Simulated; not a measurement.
# Hf2Ni4, PBE: a self-consistent calculation at fixed positions

Program: an electronic-structure code (development build), plane waves with its own PAW datasets. The cell is a known structure type with other elements put in, then strained and with its atoms displaced. It was generated, and needn't be a real material.

## Input

Lengths are in Å, energies in eV and positions fractional. Keys for the starting density, mixing and convergence are left out.

```yaml
crystal:
  lattice:
    - [-0.099375, 3.511982, 3.539592]
    - [3.482558, -0.076848, 3.517064]
    - [3.394004, 3.400901, 0.011707]
  atoms:
    - { symbol: Hf, position: [0.031538, 0.034216, 0.97507] }
    - { symbol: Hf, position: [0.311955, 0.26892, 0.222368] }
    - { symbol: Ni, position: [0.690966, 0.715686, 0.485475] }
    - { symbol: Ni, position: [0.137476, 0.563486, 0.628653] }
    - { symbol: Ni, position: [0.640177, 0.628555, 0.135725] }
    - { symbol: Ni, position: [0.706536, 0.04364, 0.586064] }
kpoints:
  mp_grid: { grid: [4, 5, 5], shift: [0.5, 0.0, 0.0] }
magnetization:
  spin_polarized: false
scf:
  occupations: { method: fermi_dirac }
  lower_state_search: "off"
hamiltonian:
  pseudopotentials: { kind: paw }
  xc: pbe
basis:
  ecutwfc: 420
```

## Result

- Free energy: -54801.5499 eV per cell, -9133.5916 eV per atom (its zero depends on the PAW datasets)
- Energy extrapolated to zero smearing: -54801.4803 eV per cell
- Valence electrons: 124
- k-points at the start of the run: 50
- Spin: not polarised

Electrons near each atom are the smooth valence density's integral over a sphere (radii in Å: Hf 1.40, Ni 1.38). The spheres may overlap, only waves up to 11 Å⁻¹ are summed, and the values aren't ionic charges.

| Atom | Electrons |
|---|---|
| Hf 1 | 24.16 |
| Hf 2 | 24.10 |
| Ni 3 | 18.61 |
| Ni 4 | 17.99 |
| Ni 5 | 18.05 |
| Ni 6 | 18.33 |

Long-wave Fourier components of the smooth valence density, as its integral over the cell times exp(-iG·r), in electrons:

| h k l | d, Å | Re | Im |
|---|---|---|---|
| 1 0 0 | 4.133 | 2.84 | 6.27 |
| 0 1 0 | 4.098 | 4.36 | 3.13 |
| 1 1 1 | 3.978 | 10.4 | -11.5 |
| 0 0 1 | 3.961 | -5.23 | -10.8 |
| 1 1 0 | 3.522 | -17.5 | 7.60 |
| 1 0 1 | 3.491 | 6.95 | 5.10 |
| 0 1 1 | 3.484 | 0.93 | -4.55 |
| 1 -1 0 | 2.535 | 37.1 | 13.4 |
| 2 1 1 | 2.491 | 25.8 | -19.7 |
| 1 0 -1 | 2.480 | 14.6 | -32.4 |
| 1 2 1 | 2.474 | 29.9 | -8.96 |
| 0 1 -1 | 2.468 | 16.9 | -20.7 |
| 1 1 2 | 2.402 | 30.9 | -0.48 |
| 2 0 1 | 2.144 | 38.2 | 16.6 |

This state isn't known to be the ground state.
